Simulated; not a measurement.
# Ag4O4Ni2, BLYP: a self-consistent calculation at fixed positions

Program: an electronic-structure code (development build), plane waves with its own PAW datasets. The cell is a slab in vacuum. It was generated, and needn't be a real material.

## Input

Lengths are in Å, energies in eV and positions fractional. Keys for the starting density, mixing and convergence are left out.

```yaml
crystal:
  lattice:
    - [2.979372, 0.0, 0.0]
    - [-1.487628, -8.201137, 0.0]
    - [0.0, 0.0, 21.67021279]
  atoms:
    - { symbol: Ag, position: [0.975691, 0.656986, 0.44036694] }
    - { symbol: Ag, position: [0.47032, 0.694174, 0.55742731] }
    - { symbol: Ag, position: [0.352016, 0.380589, 0.4888069] }
    - { symbol: Ag, position: [0.845239, 0.425586, 0.60775651] }
    - { symbol: O, position: [0.204361, 0.148418, 0.42490225] }
    - { symbol: O, position: [0.72078, 0.166136, 0.54195935] }
    - { symbol: O, position: [0.578572, 0.868995, 0.3922435] }
    - { symbol: O, position: [0.107626, 0.900114, 0.50973702] }
    - { symbol: Ni, position: [0.653226, 0.029294, 0.46487651] }
    - { symbol: Ni, position: [0.218127, 0.057384, 0.58297857] }
kpoints:
  mp_grid: { grid: [6, 3, 1], shift: [0.0, 0.5, 0.0] }
magnetization:
  spin_polarized: false
scf:
  occupations: { method: fermi_dirac }
  lower_state_search: "off"
hamiltonian:
  pseudopotentials: { kind: paw }
  xc: blyp
efield:
  axis: 3
  dipole_correction: true
basis:
  ecutwfc: 420
```

## Result

- Free energy: -44387.0899 eV per cell, -4438.7090 eV per atom (its zero depends on the PAW datasets)
- Energy extrapolated to zero smearing: -44386.9468 eV per cell
- Valence electrons: 136
- k-points at the start of the run: 10
- Spin: not polarised

Electrons near each atom are the smooth valence density's integral over a sphere (radii in Å: Ag 1.40, O 0.95, Ni 1.38). The spheres may overlap, only waves up to 11 Å⁻¹ are summed, and the values aren't ionic charges.

| Atom | Electrons |
|---|---|
| Ag 1 | 17.87 |
| Ag 2 | 17.94 |
| Ag 3 | 17.94 |
| Ag 4 | 17.92 |
| O 5 | 5.43 |
| O 6 | 5.60 |
| O 7 | 5.30 |
| O 8 | 5.55 |
| Ni 9 | 17.87 |
| Ni 10 | 17.64 |

Long-wave Fourier components of the smooth valence density, as the integral over the cell of the density times exp(-iG·r), in electrons:

| h k l | d, Å | Re | Im |
|---|---|---|---|
| 0 0 1 | 21.670 | -123 | 10.6 |
| 0 0 2 | 10.835 | 89.4 | -15.7 |
| 0 1 0 | 8.201 | 2.99 | 0.22 |
| 0 1 1 | 7.670 | 3.84 | -6.88 |
| 0 1 -1 | 7.670 | -11.3 | 5.88 |
| 0 0 3 | 7.223 | -46.5 | 12.7 |
| 0 1 2 | 6.539 | -5.95 | 9.77 |
| 0 1 -2 | 6.539 | 16.5 | -7.92 |
| 0 1 3 | 5.421 | 3.15 | -6.49 |
| 0 1 -3 | 5.421 | -14.8 | 5.41 |
| 0 0 4 | 5.418 | 7.77 | -2.69 |
| 0 1 4 | 4.520 | 2.12 | -1.90 |
| 0 1 -4 | 4.520 | 5.90 | -1.08 |
| 0 0 5 | 4.334 | 17.4 | -10.2 |

This state isn't known to be the ground state. Spin polarisation was switched off, and a magnetic state may lie much lower.
